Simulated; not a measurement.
# Au2Rb2Se2, r2SCAN: a self-consistent calculation at fixed positions

Program: an electronic-structure code (development build), plane waves with its own PAW datasets. The cell is a known structure type with other elements put in, at an estimated volume, with no exact symmetry. It was generated, and needn't be a real material.

## Input

Lengths are in Å, energies in eV and positions fractional. Keys for the starting density, mixing and convergence are left out.

```yaml
crystal:
  lattice:
    - [3.5703233, 4.09951999, 0.00064576]
    - [3.5013248, -4.04335771, 0.05431926]
    - [-0.05465685, 0.04344365, -6.91042181]
  atoms:
    - { symbol: Au, position: [0.004825, 0.99363, 0.993938] }
    - { symbol: Au, position: [0.980443, 0.001604, 0.494967] }
    - { symbol: Rb, position: [0.354072, 0.628878, 0.752953] }
    - { symbol: Rb, position: [0.629842, 0.368924, 0.234476] }
    - { symbol: Se, position: [0.815864, 0.208659, 0.757945] }
    - { symbol: Se, position: [0.19742, 0.797093, 0.236181] }
kpoints:
  mp_grid: { grid: [4, 4, 3], shift: [0.0, 0.0, 0.0] }
magnetization:
  spin_polarized: false
scf:
  occupations: { method: fermi_dirac }
  lower_state_search: "off"
hamiltonian:
  pseudopotentials: { kind: paw }
  xc: r2scan
basis:
  ecutwfc: 500
```

## Result

- Free energy: -43844.1561 eV per cell, -7307.3593 eV per atom (its zero depends on the PAW datasets)
- Energy extrapolated to zero smearing: -43844.1561 eV per cell
- Valence electrons: 88
- k-points at the start of the run: 26
- Spin: not polarised

Electrons near each atom are the smooth valence density's integral over a sphere (radii in Å: Au 1.40, Rb 1.40, Se 1.40). The spheres may overlap, only waves up to 11 Å⁻¹ are summed, and the values aren't ionic charges.

| Atom | Electrons |
|---|---|
| Au 1 | 18.05 |
| Au 2 | 17.94 |
| Rb 3 | 7.46 |
| Rb 4 | 7.45 |
| Se 5 | 15.32 |
| Se 6 | 15.26 |

Long-wave Fourier components of the smooth valence density, as the integral over the cell of the density times exp(-iG·r), in electrons:

| h k l | d, Å | Re | Im |
|---|---|---|---|
| 0 0 1 | 6.909 | 2.89 | 0.17 |
| 1 0 0 | 5.383 | 33.9 | 0.62 |
| 0 1 0 | 5.295 | 30.8 | 0.28 |
| 1 0 -1 | 4.253 | 15.6 | -3.97 |
| 0 1 -1 | 4.245 | -16.5 | 1.28 |
| 1 0 1 | 4.239 | -15.1 | -0.86 |
| 0 1 1 | 4.162 | 16.5 | 0.43 |
| 1 -1 0 | 4.071 | 6.91 | 1.33 |
| 1 1 0 | 3.535 | 60.0 | 0.78 |
| 1 -1 1 | 3.527 | -25.5 | -3.35 |
| 1 -1 -1 | 3.487 | 22.7 | -3.30 |
| 0 0 2 | 3.455 | -7.20 | 0.20 |
| 1 1 -1 | 3.167 | 0.42 | -1.28 |
| 1 1 1 | 3.127 | 3.78 | -1.29 |

This state isn't known to be the ground state.
